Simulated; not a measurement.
# Te4IAl2, PBE: a self-consistent calculation at fixed positions

Program: an electronic-structure code (development build), plane waves with its own PAW datasets. The cell is a known structure type with other elements put in, then strained and with its atoms displaced. It was generated, and needn't be a real material.

## Input

Lengths are in Å, energies in eV and positions fractional. Keys for the starting density, mixing and convergence are left out.

```yaml
crystal:
  lattice:
    - [0.006244, 6.16998, -0.001756]
    - [6.163438, 0.006244, 0.00226]
    - [3.082546, 3.089895, -6.257388]
  atoms:
    - { symbol: Te, position: [0.324641, 0.395421, 0.764526] }
    - { symbol: Te, position: [0.642365, 0.118361, 0.260117] }
    - { symbol: Te, position: [0.869701, 0.860013, 0.740761] }
    - { symbol: Te, position: [0.140279, 0.666798, 0.24863] }
    - { symbol: I, position: [0.991612, 0.021854, 0.001268] }
    - { symbol: Al, position: [0.76144, 0.274957, 0.495153] }
    - { symbol: Al, position: [0.518641, 0.514175, 0.96625] }
kpoints:
  mp_grid: { grid: [3, 3, 3], shift: [0.0, 0.0, 0.5] }
magnetization:
  spin_polarized: false
scf:
  occupations: { method: fermi_dirac }
  lower_state_search: "off"
hamiltonian:
  pseudopotentials: { kind: paw }
  xc: pbe
basis:
  ecutwfc: 420
```

## Result

- Free energy: -36503.4285 eV per cell, -5214.7755 eV per atom (its zero depends on the PAW datasets)
- Energy extrapolated to zero smearing: -36503.3440 eV per cell
- Valence electrons: 87
- k-points at the start of the run: 14
- Spin: not polarised

Electrons near each atom are the smooth valence density's integral over a sphere (radii in Å: Te 1.40, I 1.40, Al 1.40). The spheres may overlap, only waves up to 11 Å⁻¹ are summed, and the values aren't ionic charges.

| Atom | Electrons |
|---|---|
| Te 1 | 14.22 |
| Te 2 | 14.21 |
| Te 3 | 14.21 |
| Te 4 | 14.14 |
| I 5 | 15.36 |
| Al 6 | 1.85 |
| Al 7 | 1.99 |

Long-wave Fourier components of the smooth valence density, as its integral over the cell times exp(-iG·r), in electrons:

| h k l | d, Å | Re | Im |
|---|---|---|---|
| 0 0 1 | 6.258 | 14.3 | 0.20 |
| 1 0 1 | 5.535 | 13.9 | -0.73 |
| 1 0 0 | 5.533 | 15.7 | 0.65 |
| 0 1 0 | 5.531 | 13.0 | 1.26 |
| 0 1 1 | 5.528 | 10.7 | -6.32 |
| 1 1 1 | 4.365 | 12.2 | -10.1 |
| 1 -1 0 | 4.356 | 11.7 | 6.58 |
| 1 1 0 | 3.580 | 14.1 | 40.8 |
| 1 1 2 | 3.580 | 10.0 | -43.0 |
| 1 -1 1 | 3.577 | 9.63 | 44.4 |
| 1 -1 -1 | 3.574 | 17.8 | -39.2 |
| 1 0 2 | 3.457 | 9.27 | -0.27 |
| 0 1 -1 | 3.456 | 8.58 | 2.91 |
| 1 0 -1 | 3.455 | 8.34 | -3.93 |

This state isn't known to be the ground state.
